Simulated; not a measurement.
# Os4S8, PBE with spin-orbit coupling: a self-consistent calculation at fixed positions

Program: an electronic-structure code (development build), plane waves with its own PAW datasets. The cell is strained, with displaced atoms. It was generated, and needn't be a real material.

## Input

Lengths are in Å, energies in eV and positions fractional. Keys for the starting density, mixing and convergence are left out.

```yaml
crystal:
  lattice:
    - [5.469269, -0.011899, 0.185957]
    - [-0.011899, 5.56896, -0.090676]
    - [0.185957, -0.090676, 5.798941]
  atoms:
    - { symbol: Os, position: [0.020674, 0.008121, 0.006284] }
    - { symbol: Os, position: [0.503679, 0.0025, 0.520356] }
    - { symbol: Os, position: [0.453927, 0.485087, 0.01711] }
    - { symbol: Os, position: [0.006313, 0.532342, 0.494619] }
    - { symbol: S, position: [0.378307, 0.413435, 0.389828] }
    - { symbol: S, position: [0.105662, 0.629191, 0.874046] }
    - { symbol: S, position: [0.889259, 0.138579, 0.613038] }
    - { symbol: S, position: [0.604464, 0.91105, 0.116161] }
    - { symbol: S, position: [0.619969, 0.620264, 0.626937] }
    - { symbol: S, position: [0.850334, 0.384412, 0.145754] }
    - { symbol: S, position: [0.141708, 0.893179, 0.388996] }
    - { symbol: S, position: [0.406548, 0.135749, 0.882985] }
kpoints:
  mp_grid: { grid: [4, 3, 3], shift: [0.5, 0.0, 0.5] }
magnetization:
  noncollinear: true
  spin_orbit: true
scf:
  occupations: { method: gaussian, width: 0.0858 }
hamiltonian:
  pseudopotentials: { kind: paw_fr }
  xc: pbe
basis:
  ecutwfc: 420
```

## Result

- Free energy: -52872.8538 eV per cell, -4406.0712 eV per atom (its zero depends on the PAW datasets)
- Energy extrapolated to zero smearing: -52872.8498 eV per cell
- Valence electrons: 112
- k-points at the start of the run: 18
- Spin: spinor wavefunctions, with every site's spin moment under 0.01 μB

Electrons near each atom are the smooth valence density's integral over a sphere (radii in Å: Os 1.40, S 1.32). The spheres may overlap, only waves up to 11 Å⁻¹ are summed, and the values aren't ionic charges.

| Atom | Electrons |
|---|---|
| Os 1 | 15.15 |
| Os 2 | 15.34 |
| Os 3 | 15.44 |
| Os 4 | 15.54 |
| S 5 | 5.90 |
| S 6 | 5.76 |
| S 7 | 5.60 |
| S 8 | 5.61 |
| S 9 | 5.72 |
| S 10 | 5.58 |
| S 11 | 5.84 |
| S 12 | 6.17 |

Long-wave Fourier components of the smooth valence density, as the integral over the cell of the density times exp(-iG·r), in electrons:

| h k l | d, Å | Re | Im |
|---|---|---|---|
| 0 0 1 | 5.787 | -0.85 | -0.69 |
| 0 1 0 | 5.567 | -0.05 | -0.07 |
| 1 0 0 | 5.460 | -0.89 | -5.28 |
| 1 0 1 | 4.109 | -1.11 | -4.40 |
| 0 1 -1 | 4.077 | 1.35 | -6.37 |
| 0 1 1 | 3.950 | 0.40 | -1.57 |
| 1 -1 0 | 3.904 | -1.76 | -1.15 |
| 1 1 0 | 3.893 | 0.42 | 5.15 |
| 1 0 -1 | 3.847 | -0.28 | -2.75 |
| 1 -1 1 | 3.345 | 30.8 | -0.12 |
| 1 1 1 | 3.268 | 28.3 | -1.99 |
| 1 1 -1 | 3.194 | 28.8 | 3.74 |
| 1 -1 -1 | 3.137 | 28.7 | 2.78 |
| 0 0 2 | 2.893 | 35.6 | -4.21 |

This state isn't known to be the ground state.
